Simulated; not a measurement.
# RuO2, r2SCAN: a self-consistent calculation at fixed positions

Program: an electronic-structure code (development build), plane waves with its own PAW datasets. The cell is a crystal's, with a point defect. It was generated, and needn't be a real material.

## Input

Lengths are in Å, energies in eV and positions fractional. Keys for the starting density, mixing and convergence are left out.

```yaml
crystal:
  lattice:
    - [0.02483, 2.336255, 2.402573]
    - [2.39221, -0.002679, 2.430082]
    - [2.370821, 2.342375, 0.01871]
  atoms:
    - { symbol: Ru, position: [0.986975, 0.094317, 0.972548] }
    - { symbol: O, position: [0.25695, 0.286986, 0.160535] }
    - { symbol: O, position: [0.735321, 0.749909, 0.759221] }
kpoints:
  mp_grid: { grid: [7, 6, 7], shift: [0.5, 0.5, 0.5] }
magnetization:
  spin_polarized: false
scf:
  occupations: { method: fermi_dirac }
  lower_state_search: "off"
hamiltonian:
  pseudopotentials: { kind: paw }
  xc: r2scan
basis:
  ecutwfc: 500
```

## Result

- Free energy: -7024.1697 eV per cell, -2341.3899 eV per atom (its zero depends on the PAW datasets)
- Energy extrapolated to zero smearing: -7024.1613 eV per cell
- Valence electrons: 28
- k-points at the start of the run: 147
- Spin: not polarised

Electrons near each atom are the smooth valence density's integral over a sphere (radii in Å: Ru 1.40, O 0.95). The spheres may overlap, only waves up to 11 Å⁻¹ are summed, and the values aren't ionic charges.

| Atom | Electrons |
|---|---|
| Ru 1 | 16.11 |
| O 2 | 5.87 |
| O 3 | 5.86 |

Long-wave Fourier components of the smooth valence density, as its integral over the cell times exp(-iG·r), in electrons:

| h k l | d, Å | Re | Im |
|---|---|---|---|
| 0 1 0 | 2.758 | 6.34 | -4.76 |
| 1 1 1 | 2.754 | 7.25 | -3.04 |
| 0 0 1 | 2.726 | 11.0 | 2.12 |
| 1 0 0 | 2.716 | 8.09 | 0.69 |
| 1 1 0 | 2.407 | -0.73 | -3.05 |
| 0 1 1 | 2.369 | -0.41 | -4.03 |
| 1 0 1 | 2.341 | 0.29 | -0.09 |
| 1 2 1 | 1.705 | 7.28 | -3.23 |
| 0 1 -1 | 1.681 | 6.88 | -4.34 |
| 2 1 1 | 1.675 | 8.48 | -0.20 |
| 1 0 -1 | 1.672 | 8.16 | -1.33 |
| 1 1 2 | 1.666 | 7.72 | 1.00 |
| 1 -1 0 | 1.664 | 7.64 | 3.15 |
| 1 2 0 | 1.454 | 2.30 | -2.82 |

This state isn't known to be the ground state.
